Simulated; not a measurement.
# O2Sb4Ba4Ag4, a composed functional: a self-consistent calculation at fixed positions

Program: an electronic-structure code (development build), plane waves with its own PAW datasets. The cell is a known structure type with other elements put in, then strained and with its atoms displaced. It was generated, and needn't be a real material.

## Input

Lengths are in Å, energies in eV and positions fractional. Keys for the starting density, mixing and convergence are left out.

```yaml
crystal:
  lattice:
    - [4.986136, 0.113877, 0.144912]
    - [-2.394447, 4.018248, -0.103728]
    - [0.616569, -0.153638, 19.948628]
  atoms:
    - { symbol: O, position: [0.371016, 0.684374, 0.746386] }
    - { symbol: O, position: [0.652765, 0.327977, 0.242699] }
    - { symbol: Sb, position: [0.310535, 0.674934, 0.385908] }
    - { symbol: Sb, position: [0.693951, 0.353254, 0.878664] }
    - { symbol: Sb, position: [0.315135, 0.62907, 0.109343] }
    - { symbol: Sb, position: [0.642072, 0.348124, 0.612191] }
    - { symbol: Ba, position: [0.993958, 0.939029, 0.240098] }
    - { symbol: Ba, position: [0.971456, 0.93344, 0.76064] }
    - { symbol: Ba, position: [0.956316, 0.000731, 0.003884] }
    - { symbol: Ba, position: [0.990662, 0.926043, 0.5145] }
    - { symbol: Ag, position: [0.360972, 0.692815, 0.641757] }
    - { symbol: Ag, position: [0.660637, 0.345287, 0.147896] }
    - { symbol: Ag, position: [0.375872, 0.734347, 0.846573] }
    - { symbol: Ag, position: [0.612479, 0.281393, 0.35488] }
kpoints:
  mp_grid: { grid: [4, 5, 1], shift: [0.5, 0.0, 0.0] }
magnetization:
  spin_polarized: false
scf:
  occupations: { method: gaussian, width: 0.0552 }
  lower_state_search: "off"
hamiltonian:
  pseudopotentials: { kind: paw }
  xc: { exchange: { rpbe: 0.22, slater: 0.78 }, correlation: lda }
basis:
  ecutwfc: 420
```

## Result

- Free energy: -79993.3374 eV per cell, -5713.8098 eV per atom (its zero depends on the PAW datasets)
- Energy extrapolated to zero smearing: -79993.3266 eV per cell
- Valence electrons: 188
- k-points at the start of the run: 10
- Spin: not polarised

Electrons near each atom are the smooth valence density's integral over a sphere (radii in Å: O 0.95, Sb 1.40, Ba 1.40, Ag 1.40). The spheres may overlap, only waves up to 11 Å⁻¹ are summed, and the values aren't ionic charges.

| Atom | Electrons |
|---|---|
| O 1 | 5.60 |
| O 2 | 5.64 |
| Sb 3 | 13.11 |
| Sb 4 | 13.17 |
| Sb 5 | 13.16 |
| Sb 6 | 13.21 |
| Ba 7 | 7.39 |
| Ba 8 | 7.40 |
| Ba 9 | 7.35 |
| Ba 10 | 7.38 |
| Ag 11 | 18.16 |
| Ag 12 | 18.35 |
| Ag 13 | 18.27 |
| Ag 14 | 18.07 |

Long-wave Fourier components of the smooth valence density, as its integral over the cell times exp(-iG·r), in electrons:

| h k l | d, Å | Re | Im |
|---|---|---|---|
| 0 0 1 | 19.920 | -0.23 | 1.48 |
| 0 0 2 | 9.960 | -24.1 | -3.05 |
| 0 0 3 | 6.640 | -5.62 | -0.68 |
| 0 0 4 | 4.980 | -65.5 | -8.68 |
| 1 0 0 | 4.338 | -45.1 | 2.56 |
| 1 0 1 | 4.278 | 22.1 | 2.47 |
| 1 0 -1 | 4.201 | -12.1 | 8.12 |
| 1 -1 0 | 4.158 | -35.1 | -7.30 |
| 1 -1 1 | 4.120 | -24.7 | 3.62 |
| 0 1 0 | 4.071 | -28.6 | 8.58 |
| 1 0 2 | 4.042 | 14.4 | -2.79 |
| 1 -1 -1 | 4.023 | 26.8 | 4.87 |
| 0 1 -1 | 4.003 | 29.3 | -5.53 |
| 0 0 5 | 3.984 | 12.0 | -0.93 |

This state isn't known to be the ground state.
